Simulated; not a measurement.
# O2, PBE: a self-consistent calculation at fixed positions

Program: an electronic-structure code (development build), plane waves with its own PAW datasets. The system is an isolated atom, molecule or cluster in a periodic box.

## Input

Lengths are in Å, energies in eV and positions fractional. Keys for the starting density, mixing and convergence are left out.

```yaml
crystal:
  lattice:
    - [6.528603, 0.0, 0.0]
    - [0.0, 8.607751, 0.0]
    - [0.0, 0.0, 7.38079]
  atoms:
    - { symbol: O, position: [0.194535, 0.234375, 0.772898] }
    - { symbol: O, position: [0.049654, 0.145403, 0.66785] }
kpoints:
  mp_grid: { grid: [1, 1, 1], shift: [0.0, 0.0, 0.0] }
magnetization:
  spin_polarized: false
scf:
  occupations: { method: fermi_dirac }
  lower_state_search: "off"
hamiltonian:
  pseudopotentials: { kind: paw }
  xc: pbe
basis:
  ecutwfc: 420
```

## Result

- Free energy: -1127.9995 eV per cell, -563.9997 eV per atom (its zero depends on the PAW datasets)
- Energy extrapolated to zero smearing: -1127.8609 eV per cell
- Valence electrons: 12
- k-points at the start of the run: 1
- Spin: not polarised

Electrons near each atom are the smooth valence density's integral over a sphere (radii in Å: O 0.95). The spheres may overlap, only waves up to 11 Å⁻¹ are summed, and the values aren't ionic charges.

| Atom | Electrons |
|---|---|
| O 1 | 5.34 |
| O 2 | 5.34 |

Long-wave Fourier components of the smooth valence density, as its integral over the cell times exp(-iG·r), in electrons:

| h k l | d, Å | Re | Im |
|---|---|---|---|
| 0 1 0 | 8.608 | 4.06 | -10.2 |
| 0 0 1 | 7.381 | -1.97 | 10.5 |
| 1 0 0 | 6.529 | 7.15 | -6.90 |
| 0 1 1 | 5.603 | 7.46 | 4.71 |
| 0 1 -1 | 5.603 | -10.5 | -2.04 |
| 1 1 0 | 5.202 | -2.98 | -7.26 |
| 1 -1 0 | 5.202 | 9.47 | 4.30 |
| 1 0 1 | 4.890 | 4.04 | 6.15 |
| 1 0 -1 | 4.890 | -8.40 | -5.97 |
| 0 2 0 | 4.304 | -6.17 | -5.81 |
| 1 1 1 | 4.252 | 4.71 | -0.97 |
| 1 1 -1 | 4.252 | -7.67 | 4.97 |
| 1 -1 1 | 4.252 | -5.00 | 7.12 |
| 1 -1 -1 | 4.252 | 2.33 | -9.53 |

This state isn't known to be the ground state.
